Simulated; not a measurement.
# F2S2W2, r2SCAN with spin-orbit coupling: a self-consistent calculation at fixed positions

Program: an electronic-structure code (development build), plane waves with its own PAW datasets. The cell is a known structure type with other elements put in, at an estimated volume. It was generated, and needn't be a real material.

## Input

Lengths are in Å, energies in eV and positions fractional. Keys for the starting density, mixing and convergence are left out.

```yaml
crystal:
  lattice:
    - [3.550813, 0.0, 0.0]
    - [0.0, 3.550813, 0.0]
    - [0.0, 0.0, 6.431605]
  atoms:
    - { symbol: F, position: [0.75, 0.25, 0.0] }
    - { symbol: F, position: [0.25, 0.75, 0.0] }
    - { symbol: S, position: [0.25, 0.25, 0.6448] }
    - { symbol: S, position: [0.75, 0.75, 0.3552] }
    - { symbol: W, position: [0.25, 0.25, 0.22861], spin: 1, spin_axis: [0.0, 0.0, 1.0] }
    - { symbol: W, position: [0.75, 0.75, 0.77139], spin: 1, spin_axis: [0.0, 0.0, 1.0] }
kpoints:
  mp_grid: { grid: [5, 5, 3], shift: [0.5, 0.5, 0.0] }
magnetization:
  noncollinear: true
  spin_orbit: true
scf:
  occupations: { method: fermi_dirac }
hamiltonian:
  pseudopotentials: { kind: paw_fr }
  xc: r2scan
basis:
  ecutwfc: 500
```

## Result

- Free energy: -24173.1503 eV per cell, -4028.8584 eV per atom (its zero depends on the PAW datasets)
- Energy extrapolated to zero smearing: -24173.1088 eV per cell
- Valence electrons: 54
- k-points at the start of the run: 12
- Spin: spinor wavefunctions
- Total spin moment of the cell: about (0.0, 0.0, 5.4) μB

Electrons near each atom are the smooth valence density's integral over a sphere (radii in Å: F 0.96, S 1.32, W 1.40). The spheres may overlap, only waves up to 11 Å⁻¹ are summed, and the values aren't ionic charges. The spin moments are the program's own, under a smooth weight round each atom that overlaps its neighbours', so an atom can show some of a neighbour's spin and they needn't add up to the total.

| Atom | Electrons | Spin moment (x, y, z), μB |
|---|---|---|
| F 1 | 6.79 | 0.00, 0.00, 0.34 |
| F 2 | 6.79 | 0.00, 0.00, 0.34 |
| S 3 | 5.47 | 0.00, 0.00, 0.06 |
| S 4 | 5.47 | 0.00, 0.00, 0.06 |
| W 5 | 12.18 | 0.00, 0.00, 1.80 |
| W 6 | 12.18 | 0.00, 0.00, 1.80 |

Long-wave Fourier components of the smooth valence density, as its integral over the cell times exp(-iG·r), in electrons:

| h k l | d, Å | Re | Im |
|---|---|---|---|
| 0 0 1 | 6.432 | 10.1 | 0.00 |
| 0 0 2 | 3.216 | -5.64 | 0.00 |
| 0 1 1 | 3.108 | -10.7 | 0.00 |
| 0 1 -1 | 3.108 | 10.7 | 0.00 |
| 1 0 1 | 3.108 | -10.7 | 0.00 |
| 1 0 -1 | 3.108 | 10.7 | 0.00 |
| 1 1 0 | 2.511 | -5.45 | 0.00 |
| 1 -1 0 | 2.511 | 5.45 | 0.00 |
| 0 1 2 | 2.384 | -5.81 | 0.00 |
| 0 1 -2 | 2.384 | 5.81 | 0.00 |
| 1 0 2 | 2.384 | -5.81 | 0.00 |
| 1 0 -2 | 2.384 | 5.81 | 0.00 |
| 1 1 1 | 2.339 | 9.71 | 0.00 |
| 1 1 -1 | 2.339 | 9.71 | 0.00 |

This state isn't known to be the ground state.
